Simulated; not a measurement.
# F6Rb2Ca2, a composed functional: a self-consistent calculation at fixed positions

Program: an electronic-structure code (development build), plane waves with its own PAW datasets. The cell is a known structure type with other elements put in, at an estimated volume, with no exact symmetry. It was generated, and needn't be a real material.

## Input

Lengths are in Å, energies in eV and positions fractional. Keys for the starting density, mixing and convergence are left out.

```yaml
crystal:
  lattice:
    - [9.16167914, -0.16132798, -0.09299005]
    - [-0.08066349, 4.40211145, -0.0530252]
    - [-0.04649502, -0.0530252, 4.6444928]
  atoms:
    - { symbol: F, position: [0.000978, 0.479951, 0.515573] }
    - { symbol: F, position: [0.494888, 0.48961, 0.492844] }
    - { symbol: F, position: [0.248135, 0.987202, 0.527159] }
    - { symbol: F, position: [0.751385, 0.011059, 0.512885] }
    - { symbol: F, position: [0.254137, 0.512809, 0.006355] }
    - { symbol: F, position: [0.743233, 0.494015, 0.009578] }
    - { symbol: Rb, position: [0.004192, 0.00691, 0.011872] }
    - { symbol: Rb, position: [0.496058, 0.007402, 0.978323] }
    - { symbol: Ca, position: [0.247719, 0.506374, 0.509701] }
    - { symbol: Ca, position: [0.751984, 0.483646, 0.494111] }
kpoints:
  mp_grid: { grid: [2, 4, 4], shift: [0.0, 0.5, 0.5] }
magnetization:
  spin_polarized: false
scf:
  occupations: { method: fermi_dirac, width: 0.0925 }
  lower_state_search: "off"
hamiltonian:
  pseudopotentials: { kind: paw }
  xc: { exchange: rpbe, correlation: pbe }
basis:
  ecutwfc: 420
```

## Result

- Free energy: -15070.7136 eV per cell, -1507.0714 eV per atom (its zero depends on the PAW datasets)
- Energy extrapolated to zero smearing: -15070.7136 eV per cell
- Valence electrons: 80
- k-points at the start of the run: 16
- Spin: not polarised

Electrons near each atom are the smooth valence density's integral over a sphere (radii in Å: F 0.96, Rb 1.40, Ca 1.40). The spheres may overlap, only waves up to 11 Å⁻¹ are summed, and the values aren't ionic charges.

| Atom | Electrons |
|---|---|
| F 1 | 6.72 |
| F 2 | 6.72 |
| F 3 | 6.74 |
| F 4 | 6.74 |
| F 5 | 6.71 |
| F 6 | 6.71 |
| Rb 7 | 7.45 |
| Rb 8 | 7.45 |
| Ca 9 | 8.65 |
| Ca 10 | 8.63 |

Long-wave Fourier components of the smooth valence density, as the integral over the cell of the density times exp(-iG·r), in electrons:

| h k l | d, Å | Re | Im |
|---|---|---|---|
| 1 0 0 | 9.156 | -0.12 | -0.68 |
| 0 0 1 | 4.643 | -15.3 | 1.89 |
| 2 0 0 | 4.578 | -15.4 | 0.04 |
| 0 1 0 | 4.399 | -15.2 | -1.88 |
| 1 0 -1 | 4.176 | -2.09 | 0.12 |
| 1 0 1 | 4.106 | 0.68 | -0.38 |
| 1 -1 0 | 4.022 | -2.23 | 0.36 |
| 1 1 0 | 3.910 | 3.03 | -0.38 |
| 2 0 -1 | 3.294 | 9.70 | -0.02 |
| 0 1 -1 | 3.232 | 9.52 | -0.61 |
| 2 -1 0 | 3.231 | 9.51 | 1.32 |
| 2 0 1 | 3.226 | 9.42 | -0.89 |
| 0 1 1 | 3.156 | 9.21 | 3.10 |
| 2 1 0 | 3.116 | 9.09 | -1.56 |

This state isn't known to be the ground state.
